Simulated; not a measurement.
# CrCd11S12, PBE +U: a self-consistent calculation at fixed positions

Program: an electronic-structure code (development build), plane waves with its own PAW datasets. The cell is a crystal's, with a point defect. It was generated, and needn't be a real material.

## Input

Lengths are in Å, energies in eV and positions fractional. Keys for the starting density, mixing and convergence are left out.

```yaml
crystal:
  lattice:
    - [0.0, 5.89312716, 5.89312716]
    - [5.89312716, 0.0, 5.89312716]
    - [8.83969075, 8.83969075, 0.0]
  atoms:
    - { symbol: Cr, position: [0.0, 0.0, 0.0], spin: 4.0 }
    - { symbol: Cd, position: [0.0, 0.0, 0.333333333] }
    - { symbol: Cd, position: [0.0, 0.0, 0.666666667] }
    - { symbol: Cd, position: [0.0, 0.5, 0.0] }
    - { symbol: Cd, position: [0.0, 0.5, 0.333333333] }
    - { symbol: Cd, position: [0.0, 0.5, 0.666666667] }
    - { symbol: Cd, position: [0.5, 0.0, 0.0] }
    - { symbol: Cd, position: [0.5, 0.0, 0.333333333] }
    - { symbol: Cd, position: [0.5, 0.0, 0.666666667] }
    - { symbol: Cd, position: [0.5, 0.5, 0.0] }
    - { symbol: Cd, position: [0.5, 0.5, 0.333333333] }
    - { symbol: Cd, position: [0.5, 0.5, 0.666666667] }
    - { symbol: S, position: [0.125192166, 0.125192166, 0.083461444] }
    - { symbol: S, position: [0.125, 0.125, 0.416666667] }
    - { symbol: S, position: [0.125192166, 0.125192166, 0.749615667] }
    - { symbol: S, position: [0.125192166, 0.624423501, 0.083461444] }
    - { symbol: S, position: [0.125, 0.625, 0.416666667] }
    - { symbol: S, position: [0.125, 0.625, 0.75] }
    - { symbol: S, position: [0.624423501, 0.125192166, 0.083461444] }
    - { symbol: S, position: [0.625, 0.125, 0.416666667] }
    - { symbol: S, position: [0.625, 0.125, 0.75] }
    - { symbol: S, position: [0.625, 0.625, 0.083333333] }
    - { symbol: S, position: [0.625, 0.625, 0.416666667] }
    - { symbol: S, position: [0.625, 0.625, 0.75] }
kpoints:
  mp_grid: { grid: [3, 3, 2], shift: [0.5, 0.5, 0.0] }
magnetization:
  spin_polarized: true
scf:
  occupations: { method: fermi_dirac }
hamiltonian:
  pseudopotentials: { kind: paw }
  xc: pbe
  hubbard:
    projectors: all-electron-ortho-atomic
    sites: [{ species: Cr, l: d, u_eff: 3.84 }]
basis:
  ecutwfc: 420
```

## Result

- Free energy: -105014.6238 eV per cell, -4375.6093 eV per atom (its zero depends on the PAW datasets)
- Energy extrapolated to zero smearing: -105014.6203 eV per cell
- Valence electrons: 306
- k-points at the start of the run: 8
- Spin: collinear

Electrons near each atom are the smooth valence density's integral over a sphere (radii in Å: Cr 1.40, Cd 1.40, S 1.32). The spheres may overlap, only waves up to 11 Å⁻¹ are summed, and the values aren't ionic charges. The spin moments are the program's own, from other spheres that don't overlap.

| Atom | Electrons | Spin moment, μB |
|---|---|---|
| Cr 1 | 12.79 | 3.56 |
| Cd 2 | 18.74 | 0.00 |
| Cd 3 | 18.74 | 0.00 |
| Cd 4 | 18.74 | 0.00 |
| Cd 5 | 18.74 | 0.00 |
| Cd 6 | 18.74 | 0.00 |
| Cd 7 | 18.74 | 0.00 |
| Cd 8 | 18.74 | 0.00 |
| Cd 9 | 18.74 | 0.00 |
| Cd 10 | 18.74 | 0.00 |
| Cd 11 | 18.74 | 0.00 |
| Cd 12 | 18.74 | 0.00 |
| S 13 | 5.35 | -0.06 |
| S 14 | 5.35 | 0.00 |
| S 15 | 5.36 | -0.03 |
| S 16 | 5.36 | -0.02 |
| S 17 | 5.35 | 0.00 |
| S 18 | 5.35 | 0.00 |
| S 19 | 5.36 | -0.02 |
| S 20 | 5.35 | 0.00 |
| S 21 | 5.35 | 0.00 |
| S 22 | 5.35 | 0.00 |
| S 23 | 5.35 | 0.00 |
| S 24 | 5.35 | 0.00 |

Eigenvalues of the Hubbard occupation matrices (spin up; spin down):

- Cr 1 3d: 0.27 0.99 0.99 0.99 0.99; 0.03 0.03 0.07 0.07 0.08

Long-wave Fourier components of the smooth valence density, as its integral over the cell times exp(-iG·r), in electrons:

| h k l | d, Å | Re | Im |
|---|---|---|---|
| 0 0 1 | 10.207 | -5.84 | -0.01 |
| 1 1 1 | 7.218 | -5.62 | 0.02 |
| 0 1 1 | 6.805 | -5.62 | -0.01 |
| 1 0 1 | 6.805 | -5.62 | -0.01 |
| 0 1 0 | 6.805 | -5.63 | -0.03 |
| 1 0 0 | 6.805 | -5.63 | -0.03 |
| 1 1 2 | 5.893 | -5.42 | 0.02 |
| 1 1 0 | 5.893 | -5.50 | 0.00 |
| 0 0 2 | 5.104 | -5.31 | -0.05 |
| 0 1 2 | 4.951 | -5.28 | -0.01 |
| 1 0 2 | 4.951 | -5.28 | -0.01 |
| 0 1 -1 | 4.951 | -5.28 | -0.02 |
| 1 0 -1 | 4.951 | -5.28 | -0.02 |
| 1 1 3 | 4.167 | -4.89 | -0.04 |

This state isn't known to be the ground state.
